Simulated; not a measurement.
# F6KPdCs2, BLYP: a self-consistent calculation at fixed positions

Program: an electronic-structure code (development build), plane waves with its own PAW datasets. The cell is a known structure type with other elements put in, then strained and with its atoms displaced. It was generated, and needn't be a real material.

## Input

Lengths are in Å, energies in eV and positions fractional. Keys for the starting density, mixing and convergence are left out.

```yaml
crystal:
  lattice:
    - [-0.006335, 4.598653, 4.683226]
    - [4.515969, 0.070947, 4.605943]
    - [4.645896, 4.651297, -0.05898]
  atoms:
    - { symbol: F, position: [0.782576, 0.224745, 0.230419] }
    - { symbol: F, position: [0.230337, 0.773267, 0.231611] }
    - { symbol: F, position: [0.214783, 0.77904, 0.767203] }
    - { symbol: F, position: [0.779809, 0.238326, 0.752041] }
    - { symbol: F, position: [0.235724, 0.236624, 0.762999] }
    - { symbol: F, position: [0.781642, 0.767693, 0.227246] }
    - { symbol: K, position: [0.493898, 0.50341, 0.499508] }
    - { symbol: Pd, position: [0.999161, 0.983766, 0.00755] }
    - { symbol: Cs, position: [0.264854, 0.239003, 0.246485] }
    - { symbol: Cs, position: [0.746989, 0.751937, 0.739011] }
kpoints:
  mp_grid: { grid: [4, 4, 4], shift: [0.5, 0.0, 0.0] }
magnetization:
  spin_polarized: false
scf:
  occupations: { method: cold, width: 0.0253 }
  lower_state_search: "off"
hamiltonian:
  pseudopotentials: { kind: paw }
  xc: blyp
basis:
  ecutwfc: 420
```

## Result

- Free energy: -24780.7230 eV per cell, -2478.0723 eV per atom (its zero depends on the PAW datasets)
- Energy extrapolated to zero smearing: -24780.7219 eV per cell
- Valence electrons: 87
- k-points at the start of the run: 32
- Spin: not polarised

Electrons near each atom are the smooth valence density's integral over a sphere (radii in Å: F 0.96, K 1.40, Pd 1.40, Cs 1.40). The spheres may overlap, only waves up to 11 Å⁻¹ are summed, and the values aren't ionic charges.

| Atom | Electrons |
|---|---|
| F 1 | 6.64 |
| F 2 | 6.66 |
| F 3 | 6.66 |
| F 4 | 6.64 |
| F 5 | 6.63 |
| F 6 | 6.67 |
| K 7 | 7.94 |
| Pd 8 | 17.05 |
| Cs 9 | 6.68 |
| Cs 10 | 6.68 |

Long-wave Fourier components of the smooth valence density, as its integral over the cell times exp(-iG·r), in electrons:

| h k l | d, Å | Re | Im |
|---|---|---|---|
| 0 0 1 | 5.422 | 11.6 | -0.61 |
| 1 0 0 | 5.339 | 14.1 | -0.33 |
| 1 1 1 | 5.332 | 12.5 | 0.65 |
| 0 1 0 | 5.222 | 13.3 | 1.52 |
| 1 1 0 | 4.673 | 23.4 | 1.68 |
| 1 0 1 | 4.588 | 23.4 | -0.77 |
| 0 1 1 | 4.581 | 23.7 | 0.33 |
| 1 0 -1 | 3.321 | 14.3 | 0.22 |
| 1 1 2 | 3.287 | 13.6 | 0.26 |
| 2 1 1 | 3.281 | 13.8 | 2.80 |
| 0 1 -1 | 3.266 | 13.3 | 2.81 |
| 1 2 1 | 3.224 | 13.3 | 2.42 |
| 1 -1 0 | 3.199 | 13.8 | -2.00 |
| 1 1 -1 | 2.835 | 4.19 | 1.95 |

This state isn't known to be the ground state.
